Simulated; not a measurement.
# Mo10Ni2F2, PBE: a self-consistent calculation at fixed positions

Program: an electronic-structure code (development build), plane waves with its own PAW datasets. The cell is a stack of two films. It was generated, and needn't be a real material.

## Input

Lengths are in Å, energies in eV and positions fractional. Keys for the starting density, mixing and convergence are left out.

```yaml
crystal:
  lattice:
    - [2.861223, 0.00366, 0.082919]
    - [-0.015564, -2.685573, 0.000632]
    - [0.775533, -0.009689, 25.03546]
  atoms:
    - { symbol: Mo, position: [0.434679, 0.869753, 0.038366] }
    - { symbol: Mo, position: [0.912384, 0.404942, 0.113849] }
    - { symbol: Mo, position: [0.455061, 0.898645, 0.195706] }
    - { symbol: Mo, position: [0.910067, 0.400863, 0.274025] }
    - { symbol: Mo, position: [0.418509, 0.881782, 0.349083] }
    - { symbol: Mo, position: [0.922796, 0.400984, 0.426648] }
    - { symbol: Mo, position: [0.404695, 0.903724, 0.508063] }
    - { symbol: Mo, position: [0.909466, 0.433309, 0.582108] }
    - { symbol: Mo, position: [0.42442, 0.875899, 0.660834] }
    - { symbol: Mo, position: [0.887154, 0.340872, 0.736206] }
    - { symbol: Ni, position: [0.047135, 0.589599, 0.81784] }
    - { symbol: Ni, position: [0.623858, 0.152094, 0.922579] }
    - { symbol: F, position: [0.785543, 0.666332, 0.974306] }
    - { symbol: F, position: [0.517951, 0.683905, 0.871827] }
kpoints:
  mp_grid: { grid: [6, 7, 1], shift: [0.0, 0.5, 0.5] }
magnetization:
  spin_polarized: false
scf:
  occupations: { method: fermi_dirac }
  lower_state_search: "off"
hamiltonian:
  pseudopotentials: { kind: paw }
  xc: pbe
basis:
  ecutwfc: 420
```

## Result

- Free energy: -62846.7300 eV per cell, -4489.0521 eV per atom (its zero depends on the PAW datasets)
- Energy extrapolated to zero smearing: -62846.4735 eV per cell
- Valence electrons: 190
- k-points at the start of the run: 22
- Spin: not polarised

Electrons near each atom are the smooth valence density's integral over a sphere (radii in Å: Mo 1.40, Ni 1.38, F 0.96). The spheres may overlap, only waves up to 11 Å⁻¹ are summed, and the values aren't ionic charges.

| Atom | Electrons |
|---|---|
| Mo 1 | 13.10 |
| Mo 2 | 13.01 |
| Mo 3 | 12.95 |
| Mo 4 | 13.08 |
| Mo 5 | 13.10 |
| Mo 6 | 12.97 |
| Mo 7 | 13.06 |
| Mo 8 | 13.11 |
| Mo 9 | 13.08 |
| Mo 10 | 12.96 |
| Ni 11 | 17.89 |
| Ni 12 | 18.22 |
| F 13 | 6.83 |
| F 14 | 6.81 |

Long-wave Fourier components of the smooth valence density, as its integral over the cell times exp(-iG·r), in electrons:

| h k l | d, Å | Re | Im |
|---|---|---|---|
| 0 0 1 | 25.003 | 6.44 | 7.32 |
| 0 0 2 | 12.501 | 0.05 | 8.97 |
| 0 0 3 | 8.334 | -3.47 | 6.10 |
| 0 0 4 | 6.251 | -4.91 | -1.15 |
| 0 0 5 | 5.000 | -3.61 | 0.46 |
| 0 0 6 | 4.167 | -3.02 | 0.80 |
| 0 0 7 | 3.572 | -7.48 | 5.61 |
| 0 0 8 | 3.125 | -14.9 | -2.93 |
| 1 0 1 | 2.858 | -12.3 | 18.6 |
| 1 0 0 | 2.857 | -2.83 | 14.9 |
| 1 0 2 | 2.822 | -22.7 | 5.74 |
| 1 0 -1 | 2.820 | -5.74 | 5.20 |
| 0 0 9 | 2.778 | -8.62 | -10.8 |
| 1 0 3 | 2.754 | -24.4 | -13.9 |

This state isn't known to be the ground state.
